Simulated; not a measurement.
# Sb4Nd2Eu4, r2SCAN: a self-consistent calculation at fixed positions

Program: an electronic-structure code (development build), plane waves with its own PAW datasets. The cell is a known structure type with other elements put in, at an estimated volume. It was generated, and needn't be a real material.

## Input

Lengths are in Å, energies in eV and positions fractional. Keys for the starting density, mixing and convergence are left out.

```yaml
crystal:
  lattice:
    - [4.749758, 0.0, 0.0]
    - [0.0, 4.749758, 0.0]
    - [0.0, 0.0, 11.572181]
  atoms:
    - { symbol: Sb, position: [0.75, 0.25, 0.5] }
    - { symbol: Sb, position: [0.25, 0.75, 0.5] }
    - { symbol: Sb, position: [0.25, 0.25, 0.8764] }
    - { symbol: Sb, position: [0.75, 0.75, 0.1236] }
    - { symbol: Nd, position: [0.25, 0.25, 0.2423] }
    - { symbol: Nd, position: [0.75, 0.75, 0.7577] }
    - { symbol: Eu, position: [0.75, 0.25, 0.0] }
    - { symbol: Eu, position: [0.25, 0.75, 0.0] }
    - { symbol: Eu, position: [0.25, 0.25, 0.6261] }
    - { symbol: Eu, position: [0.75, 0.75, 0.3739] }
kpoints:
  mp_grid: { grid: [4, 4, 2], shift: [0.5, 0.5, 0.0] }
magnetization:
  spin_polarized: false
scf:
  occupations: { method: fermi_dirac }
  lower_state_search: standard
hamiltonian:
  pseudopotentials: { kind: paw }
  xc: r2scan
basis:
  ecutwfc: 500
```

## Result

- Free energy: -75774.6754 eV per cell, -7577.4675 eV per atom (its zero depends on the PAW datasets)
- Energy extrapolated to zero smearing: -75774.0439 eV per cell
- Valence electrons: 156
- k-points at the start of the run: 16 (the crystal's symmetry wasn't imposed)
- Spin: not polarised

Electrons near each atom are the smooth valence density's integral over a sphere (radii in Å: Sb 1.40, Nd 1.40, Eu 1.40). The spheres may overlap, only waves up to 11 Å⁻¹ are summed, and the values aren't ionic charges.

| Atom | Electrons |
|---|---|
| Sb 1 | 13.47 |
| Sb 2 | 13.47 |
| Sb 3 | 13.58 |
| Sb 4 | 13.58 |
| Nd 5 | 11.49 |
| Nd 6 | 11.49 |
| Eu 7 | 15.15 |
| Eu 8 | 15.15 |
| Eu 9 | 15.14 |
| Eu 10 | 15.14 |

Long-wave Fourier components of the smooth valence density, as its integral over the cell times exp(-iG·r), in electrons:

| h k l | d, Å | Re | Im |
|---|---|---|---|
| 0 0 1 | 11.572 | 2.73 | 0.00 |
| 0 0 2 | 5.786 | 32.3 | 0.00 |
| 0 1 1 | 4.394 | 15.3 | 0.00 |
| 0 1 -1 | 4.394 | -15.3 | 0.00 |
| 1 0 1 | 4.394 | 15.3 | 0.00 |
| 1 0 -1 | 4.394 | -15.3 | 0.00 |
| 0 0 3 | 3.857 | 1.59 | 0.00 |
| 0 1 2 | 3.671 | -3.52 | 0.00 |
| 0 1 -2 | 3.671 | 3.52 | 0.00 |
| 1 0 2 | 3.671 | -3.52 | 0.00 |
| 1 0 -2 | 3.671 | 3.52 | 0.00 |
| 1 1 0 | 3.359 | -15.0 | 0.00 |
| 1 -1 0 | 3.359 | 14.9 | 0.00 |
| 1 1 1 | 3.225 | 1.67 | 0.00 |

This state isn't known to be the ground state.
